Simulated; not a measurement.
# PrRu2Ge2, a composed functional: a self-consistent calculation at fixed positions

Program: an electronic-structure code (development build), plane waves with its own PAW datasets. The cell is a known structure type with other elements put in, at an estimated volume. It was generated, and needn't be a real material.

## Input

Lengths are in Å, energies in eV and positions fractional. Keys for the starting density, mixing and convergence are left out.

```yaml
crystal:
  lattice:
    - [0.0, 4.25379208, 0.0]
    - [4.25379208, 0.0, 0.0]
    - [2.12689654, 2.12689654, -4.95887731]
  atoms:
    - { symbol: Pr, position: [0.0, 0.0, 0.0] }
    - { symbol: Ru, position: [0.75, 0.25, 0.5] }
    - { symbol: Ru, position: [0.25, 0.75, 0.5] }
    - { symbol: Ge, position: [0.375, 0.375, 0.25] }
    - { symbol: Ge, position: [0.625, 0.625, 0.75] }
kpoints:
  mp_grid: { grid: [5, 5, 4], shift: [0.5, 0.5, 0.0] }
magnetization:
  spin_polarized: false
scf:
  occupations: { method: fermi_dirac, width: 0.0107 }
  lower_state_search: "off"
hamiltonian:
  pseudopotentials: { kind: paw }
  xc: { exchange: pbe, correlation: pbe }
basis:
  ecutwfc: 420
```

## Result

- Free energy: -27284.3595 eV per cell, -5456.8719 eV per atom (its zero depends on the PAW datasets)
- Energy extrapolated to zero smearing: -27284.3558 eV per cell
- Valence electrons: 73
- k-points at the start of the run: 33
- Spin: not polarised

Electrons near each atom are the smooth valence density's integral over a sphere (radii in Å: Pr 1.40, Ru 1.40, Ge 1.40). The spheres may overlap, only waves up to 11 Å⁻¹ are summed, and the values aren't ionic charges.

| Atom | Electrons |
|---|---|
| Pr 1 | 10.36 |
| Ru 2 | 15.34 |
| Ru 3 | 15.34 |
| Ge 4 | 13.50 |
| Ge 5 | 13.50 |

Long-wave Fourier components of the smooth valence density, as its integral over the cell times exp(-iG·r), in electrons:

| h k l | d, Å | Re | Im |
|---|---|---|---|
| 0 0 1 | 4.959 | -17.2 | 0.00 |
| 0 1 0 | 3.909 | -7.96 | 0.00 |
| 0 1 1 | 3.909 | -7.96 | 0.00 |
| 1 0 0 | 3.909 | -7.96 | 0.00 |
| 1 0 1 | 3.909 | -7.96 | 0.00 |
| 1 1 1 | 3.008 | 5.53 | 0.00 |
| 1 -1 0 | 3.008 | 5.53 | 0.00 |
| 1 0 -1 | 2.610 | 17.0 | 0.00 |
| 0 1 2 | 2.610 | 17.0 | 0.00 |
| 0 1 -1 | 2.610 | 17.0 | 0.00 |
| 1 0 2 | 2.610 | 17.0 | 0.00 |
| 1 1 0 | 2.572 | 20.7 | 0.00 |
| 1 1 2 | 2.572 | 20.7 | 0.00 |
| 1 -1 -1 | 2.572 | 20.7 | 0.00 |

This state isn't known to be the ground state.
